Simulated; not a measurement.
# Ru2V2, PBE0: a self-consistent calculation at fixed positions

Program: an electronic-structure code (development build), plane waves with its own PAW datasets. The cell is a crystal's, with a point defect. It was generated, and needn't be a real material.

## Input

Lengths are in Å, energies in eV and positions fractional. Keys for the starting density, mixing and convergence are left out.

```yaml
crystal:
  lattice:
    - [6.055004, -0.018311, -0.089053]
    - [-0.009156, 2.997775, 0.019345]
    - [-0.044527, 0.019345, 3.010928]
  atoms:
    - { symbol: Ru, position: [0.24299, 0.430682, 0.477291], spin: 2.0 }
    - { symbol: V, position: [0.736678, 0.521058, 0.515809], spin: -2.0 }
    - { symbol: Ru, position: [0.992359, 0.96709, 0.960338], spin: 2.0 }
    - { symbol: V, position: [0.514389, 0.972758, 0.046371], spin: -2.0 }
kpoints:
  mp_grid: { grid: [3, 6, 6], shift: [0, 0, 0] }
magnetization:
  spin_polarized: true
scf:
  occupations: { method: fermi_dirac }
hamiltonian:
  pseudopotentials: { kind: paw }
  xc: pbe0
basis:
  ecutwfc: 420
```

## Result

- Free energy: -17581.9728 eV per cell, -4395.4932 eV per atom (its zero depends on the PAW datasets)
- Energy extrapolated to zero smearing: -17581.9679 eV per cell
- Valence electrons: 58
- k-points at the start of the run: 56
- Spin: collinear
- Total spin moment of the cell: about 0.1 μB

Electrons near each atom are the smooth valence density's integral over a sphere (radii in Å: Ru 1.40, V 1.40). The spheres may overlap, only waves up to 11 Å⁻¹ are summed, and the values aren't ionic charges. The spin moments are the program's own, from other spheres that don't overlap.

| Atom | Electrons | Spin moment, μB |
|---|---|---|
| Ru 1 | 15.32 | -0.41 |
| V 2 | 12.64 | -1.25 |
| Ru 3 | 15.39 | 0.39 |
| V 4 | 12.54 | 1.37 |

Long-wave Fourier components of the smooth valence density, as its integral over the cell times exp(-iG·r), in electrons:

| h k l | d, Å | Re | Im |
|---|---|---|---|
| 1 0 0 | 6.053 | 2.17 | -0.81 |
| 2 0 0 | 3.026 | -0.04 | -2.81 |
| 0 0 1 | 3.010 | -0.51 | -0.57 |
| 0 1 0 | 2.998 | 0.64 | 0.43 |
| 1 0 -1 | 2.727 | 3.32 | -2.16 |
| 1 -1 0 | 2.692 | 6.13 | 1.17 |
| 1 1 0 | 2.680 | -3.60 | 1.61 |
| 1 0 1 | 2.664 | -0.53 | 6.19 |
| 2 0 -1 | 2.166 | 25.0 | 0.98 |
| 0 1 1 | 2.138 | 23.0 | 4.16 |
| 2 -1 0 | 2.136 | 23.8 | -3.15 |
| 2 1 0 | 2.124 | 23.6 | 5.17 |
| 0 1 -1 | 2.111 | 23.5 | 4.01 |
| 2 0 1 | 2.103 | 23.1 | 1.20 |

This state isn't known to be the ground state.
